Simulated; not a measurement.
# Rh6Hf2, a composed functional: a self-consistent calculation at fixed positions

Program: an electronic-structure code (development build), plane waves with its own PAW datasets. The cell is strained, with displaced atoms. It was generated, and needn't be a real material.

## Input

Lengths are in Å, energies in eV and positions fractional. Keys for the starting density, mixing and convergence are left out.

```yaml
crystal:
  lattice:
    - [7.754118, -0.039071, -0.331658]
    - [-0.019536, 3.939834, -0.009697]
    - [-0.165829, -0.009697, 3.777071]
  atoms:
    - { symbol: Rh, position: [0.981031, 0.480787, 0.501959] }
    - { symbol: Rh, position: [0.483958, 0.439594, 0.504109] }
    - { symbol: Rh, position: [0.253214, 0.945807, 0.464936] }
    - { symbol: Rh, position: [0.765853, 0.966452, 0.532225] }
    - { symbol: Rh, position: [0.256678, 0.510408, 0.976664] }
    - { symbol: Rh, position: [0.739944, 0.459412, 0.013666] }
    - { symbol: Hf, position: [0.01813, 0.013926, 0.012498] }
    - { symbol: Hf, position: [0.484331, 0.98858, 0.989216] }
kpoints:
  mp_grid: { grid: [3, 5, 5], shift: [0.0, 0.5, 0.5] }
magnetization:
  spin_polarized: false
scf:
  occupations: { method: fermi_dirac }
  lower_state_search: "off"
hamiltonian:
  pseudopotentials: { kind: paw }
  xc: { exchange: slater, correlation: pbe }
basis:
  ecutwfc: 420
```

## Result

- Free energy: -68162.2475 eV per cell, -8520.2809 eV per atom (its zero depends on the PAW datasets)
- Energy extrapolated to zero smearing: -68162.1303 eV per cell
- Valence electrons: 154
- k-points at the start of the run: 38
- Spin: not polarised

Electrons near each atom are the smooth valence density's integral over a sphere (radii in Å: Rh 1.40, Hf 1.40). The spheres may overlap, only waves up to 11 Å⁻¹ are summed, and the values aren't ionic charges.

| Atom | Electrons |
|---|---|
| Rh 1 | 16.57 |
| Rh 2 | 16.61 |
| Rh 3 | 16.77 |
| Rh 4 | 16.48 |
| Rh 5 | 16.70 |
| Rh 6 | 16.46 |
| Hf 7 | 24.48 |
| Hf 8 | 24.49 |

Long-wave Fourier components of the smooth valence density, as its integral over the cell times exp(-iG·r), in electrons:

| h k l | d, Å | Re | Im |
|---|---|---|---|
| 1 0 0 | 7.732 | -0.48 | -4.93 |
| 0 1 0 | 3.940 | 15.1 | -2.09 |
| 2 0 0 | 3.866 | 13.6 | 7.44 |
| 0 0 1 | 3.767 | 14.9 | 0.81 |
| 1 -1 0 | 3.525 | -3.62 | -3.91 |
| 1 0 -1 | 3.508 | 0.07 | -1.51 |
| 1 1 0 | 3.496 | 6.36 | -3.28 |
| 1 0 1 | 3.276 | -4.32 | -6.57 |
| 2 0 -1 | 2.823 | 13.6 | -7.52 |
| 2 -1 0 | 2.774 | 14.5 | 6.60 |
| 2 1 0 | 2.745 | 13.5 | -10.4 |
| 0 1 -1 | 2.730 | 13.8 | -1.23 |
| 0 1 1 | 2.715 | 13.6 | -3.68 |
| 1 1 -1 | 2.621 | 8.89 | -4.87 |

This state isn't known to be the ground state.
